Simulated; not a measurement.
# AgMn3N, a composed functional: a self-consistent calculation at fixed positions

Program: an electronic-structure code (development build), plane waves with its own PAW datasets. The cell is a known structure type with other elements put in, then strained and with its atoms displaced. It was generated, and needn't be a real material.

## Input

Lengths are in Å, energies in eV and positions fractional. Keys for the starting density, mixing and convergence are left out.

```yaml
crystal:
  lattice:
    - [4.152986, 0.143038, -0.036008]
    - [0.143038, 4.325436, 0.082847]
    - [-0.036008, 0.082847, 3.97607]
  atoms:
    - { symbol: Ag, position: [0.963541, 0.046535, 0.96757] }
    - { symbol: Mn, position: [0.010665, 0.517271, 0.524363], spin: 4.5 }
    - { symbol: Mn, position: [0.530767, 0.981574, 0.525512], spin: 4.5 }
    - { symbol: Mn, position: [0.480418, 0.524045, 0.996611], spin: 4.5 }
    - { symbol: "N", position: [0.465661, 0.480208, 0.500609] }
kpoints:
  mp_grid: { grid: [3, 3, 3], shift: [0, 0, 0] }
magnetization:
  spin_polarized: true
scf:
  occupations: { method: gaussian, width: 0.0102 }
hamiltonian:
  pseudopotentials: { kind: paw }
  xc:
    exchange: pbe
    correlation: pbe
    exx: { coeff: 0.214, omega: 0.199 }
basis:
  ecutwfc: 420
```

## Result

The hybrid ran on the mesh above. Its free energy and density were then corrected to a 4×4×5 mesh, by adding the change that a PBE run showed between the two meshes.

- Free energy: -19671.9055 eV per cell, -3934.3811 eV per atom (its zero depends on the PAW datasets)
- Valence electrons: 69
- k-points at the start of the run: 14
- Spin: collinear
- Total spin moment of the cell: about 3.9 μB

Electrons near each atom are the smooth valence density's integral over a sphere (radii in Å: Ag 1.40, Mn 1.40, N 1.02). The spheres may overlap, only waves up to 11 Å⁻¹ are summed, and the values aren't ionic charges. The spin moments are the program's own, from other spheres that don't overlap.

| Atom | Electrons | Spin moment, μB |
|---|---|---|
| Ag 1 | 18.23 | 0.04 |
| Mn 2 | 14.47 | 3.46 |
| Mn 3 | 14.23 | 3.84 |
| Mn 4 | 14.49 | -3.52 |
| N 5 | 5.02 | -0.07 |

Long-wave Fourier components of the smooth valence density, as its integral over the cell times exp(-iG·r), in electrons:

| h k l | d, Å | Re | Im |
|---|---|---|---|
| 0 1 0 | 4.315 | -1.46 | -0.37 |
| 1 0 0 | 4.145 | -0.95 | 2.61 |
| 0 0 1 | 3.973 | -1.00 | 7.02 |
| 1 1 0 | 3.096 | 5.82 | 2.77 |
| 0 1 1 | 2.984 | 5.34 | -1.57 |
| 1 0 -1 | 2.897 | 5.50 | -1.17 |
| 1 -1 0 | 2.893 | 3.99 | 11.9 |
| 0 1 -1 | 2.865 | 4.45 | -5.97 |
| 1 0 1 | 2.841 | 3.90 | 3.10 |
| 1 1 1 | 2.460 | 34.1 | -4.57 |
| 1 1 -1 | 2.425 | 34.1 | -3.62 |
| 1 -1 -1 | 2.386 | 32.9 | 5.54 |
| 1 -1 1 | 2.294 | 29.0 | 3.99 |
| 0 2 0 | 2.158 | 33.5 | -6.77 |

This state isn't known to be the ground state.
